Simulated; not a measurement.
# CsCrS2Cu2Cl2, PBE with spin-orbit coupling: a self-consistent calculation at fixed positions

Program: an electronic-structure code (development build), plane waves with its own PAW datasets. The cell is a stack of two films. It was generated, and needn't be a real material.

## Input

Lengths are in Å, energies in eV and positions fractional. Keys for the starting density, mixing and convergence are left out.

```yaml
crystal:
  lattice:
    - [3.843552, 0.019444, 0.048478]
    - [1.938615, 3.282898, 0.034101]
    - [0.178655, 0.041966, 14.188755]
  atoms:
    - { symbol: Cs, position: [0.578935, 0.659097, 0.303845] }
    - { symbol: Cr, position: [0.286433, 0.368145, 0.065561], spin: 3, spin_axis: [0.99991, 0.00506, 0.01261] }
    - { symbol: S, position: [0.238815, 0.344754, 0.451859] }
    - { symbol: S, position: [0.085259, 0.885567, 0.149508] }
    - { symbol: Cu, position: [0.239116, 0.719686, 0.618134], spin: 1, spin_axis: [0.99991, 0.00506, 0.01261] }
    - { symbol: Cu, position: [0.678839, 0.936507, 0.827818], spin: 1, spin_axis: [0.99991, 0.00506, 0.01261] }
    - { symbol: Cl, position: [0.610272, 0.993511, 0.681704] }
    - { symbol: Cl, position: [0.961534, 0.336409, 0.861214] }
kpoints:
  mp_grid: { grid: [6, 6, 2], shift: [0.5, 0.5, 0.0] }
magnetization:
  noncollinear: true
  spin_orbit: true
scf:
  occupations: { method: fermi_dirac, width: 0.1002 }
hamiltonian:
  pseudopotentials: { kind: paw_fr }
  xc: pbe
basis:
  ecutwfc: 420
```

## Result

- Free energy: -26266.6316 eV per cell, -3283.3289 eV per atom (its zero depends on the PAW datasets)
- Energy extrapolated to zero smearing: -26266.5561 eV per cell
- Valence electrons: 87
- k-points at the start of the run: 72
- Spin: spinor wavefunctions
- Total spin moment of the cell: about (2.4, -1.9, 0.6) μB

Electrons near each atom are the smooth valence density's integral over a sphere (radii in Å: Cs 1.40, Cr 1.40, S 1.32, Cu 1.40, Cl 1.28). The spheres may overlap, only waves up to 11 Å⁻¹ are summed, and the values aren't ionic charges. The spin moments are the program's own, under a smooth weight round each atom that overlaps its neighbours', so an atom can show some of a neighbour's spin and they needn't add up to the total.

| Atom | Electrons | Spin moment (x, y, z), μB |
|---|---|---|
| Cs 1 | 6.81 | -0.02, 0.02, -0.01 |
| Cr 2 | 13.09 | 2.54, -2.07, 0.66 |
| S 3 | 5.07 | -0.40, 0.35, -0.11 |
| S 4 | 5.52 | 0.02, -0.02, 0.01 |
| Cu 5 | 18.29 | -0.07, 0.07, -0.02 |
| Cu 6 | 19.13 | 0.00, 0.00, 0.00 |
| Cl 7 | 6.43 | -0.01, 0.01, 0.00 |
| Cl 8 | 6.45 | 0.01, -0.01, 0.00 |

Long-wave Fourier components of the smooth valence density, as its integral over the cell times exp(-iG·r), in electrons:

| h k l | d, Å | Re | Im |
|---|---|---|---|
| 0 0 1 | 14.185 | 4.07 | 20.7 |
| 0 0 2 | 7.093 | -7.73 | -8.45 |
| 0 0 3 | 4.728 | -4.48 | -0.17 |
| 0 0 4 | 3.546 | -27.4 | -23.3 |
| 1 1 0 | 3.329 | -5.99 | 19.3 |
| 1 0 0 | 3.299 | -7.15 | -10.5 |
| 0 1 0 | 3.273 | 4.91 | 12.8 |
| 1 1 1 | 3.258 | -26.2 | 2.47 |
| 1 0 1 | 3.227 | -9.02 | 6.38 |
| 1 1 -1 | 3.223 | -6.59 | 9.33 |
| 1 0 -1 | 3.200 | 9.22 | 12.8 |
| 0 1 1 | 3.193 | -8.90 | 1.06 |
| 0 1 -1 | 3.185 | 15.2 | -29.5 |
| 1 1 2 | 3.042 | 11.0 | -19.3 |

This state isn't known to be the ground state.
